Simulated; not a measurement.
# BTmRh3, PBE: a self-consistent calculation at fixed positions

Program: an electronic-structure code (development build), plane waves with its own PAW datasets. The cell matches entry 1511316 of the Crystallography Open Database, at 1.034 times its volume per atom.

## Input

Lengths are in Å, energies in eV and positions fractional. Keys for the starting density, mixing and convergence are left out.

```yaml
crystal:
  lattice:
    - [4.175185, 0.0, 0.0]
    - [0.0, 4.175185, 0.0]
    - [0.0, 0.0, 4.175185]
  atoms:
    - { symbol: B, position: [0.5, 0.5, 0.5] }
    - { symbol: Tm, position: [0.0, 0.0, 0.0] }
    - { symbol: Rh, position: [0.0, 0.5, 0.5] }
    - { symbol: Rh, position: [0.5, 0.0, 0.5] }
    - { symbol: Rh, position: [0.5, 0.5, 0.0] }
kpoints:
  mp_grid: { grid: [4, 4, 4], shift: [0.5, 0.5, 0.5] }
magnetization:
  spin_polarized: false
scf:
  occupations: { method: fermi_dirac }
  lower_state_search: "off"
hamiltonian:
  pseudopotentials: { kind: paw }
  xc: pbe
basis:
  ecutwfc: 420
```

## Result

- Free energy: -32279.0133 eV per cell, -6455.8027 eV per atom (its zero depends on the PAW datasets)
- Energy extrapolated to zero smearing: -32278.7366 eV per cell
- Valence electrons: 77
- k-points at the start of the run: 4
- Spin: not polarised

Electrons near each atom are the smooth valence density's integral over a sphere (radii in Å: B 1.15, Tm 1.40, Rh 1.40). The spheres may overlap, only waves up to 11 Å⁻¹ are summed, and the values aren't ionic charges.

| Atom | Electrons |
|---|---|
| B 1 | 3.52 |
| Tm 2 | 21.00 |
| Rh 3 | 16.45 |
| Rh 4 | 16.45 |
| Rh 5 | 16.45 |

Long-wave Fourier components of the smooth valence density, as its integral over the cell times exp(-iG·r), in electrons:

| h k l | d, Å | Re | Im |
|---|---|---|---|
| 0 0 1 | 4.175 | 3.21 | 0.00 |
| 0 1 0 | 4.175 | 3.21 | 0.00 |
| 1 0 0 | 4.175 | 3.21 | 0.00 |
| 0 1 1 | 2.952 | 6.32 | 0.00 |
| 0 1 -1 | 2.952 | 6.32 | 0.00 |
| 1 0 1 | 2.952 | 6.32 | 0.00 |
| 1 0 -1 | 2.952 | 6.32 | 0.00 |
| 1 1 0 | 2.952 | 6.32 | 0.00 |
| 1 -1 0 | 2.952 | 6.32 | 0.00 |
| 1 1 1 | 2.410 | 38.4 | 0.00 |
| 1 1 -1 | 2.410 | 38.4 | 0.00 |
| 1 -1 1 | 2.410 | 38.4 | 0.00 |
| 1 -1 -1 | 2.410 | 38.4 | 0.00 |
| 0 0 2 | 2.088 | 33.9 | 0.00 |

This state isn't known to be the ground state.
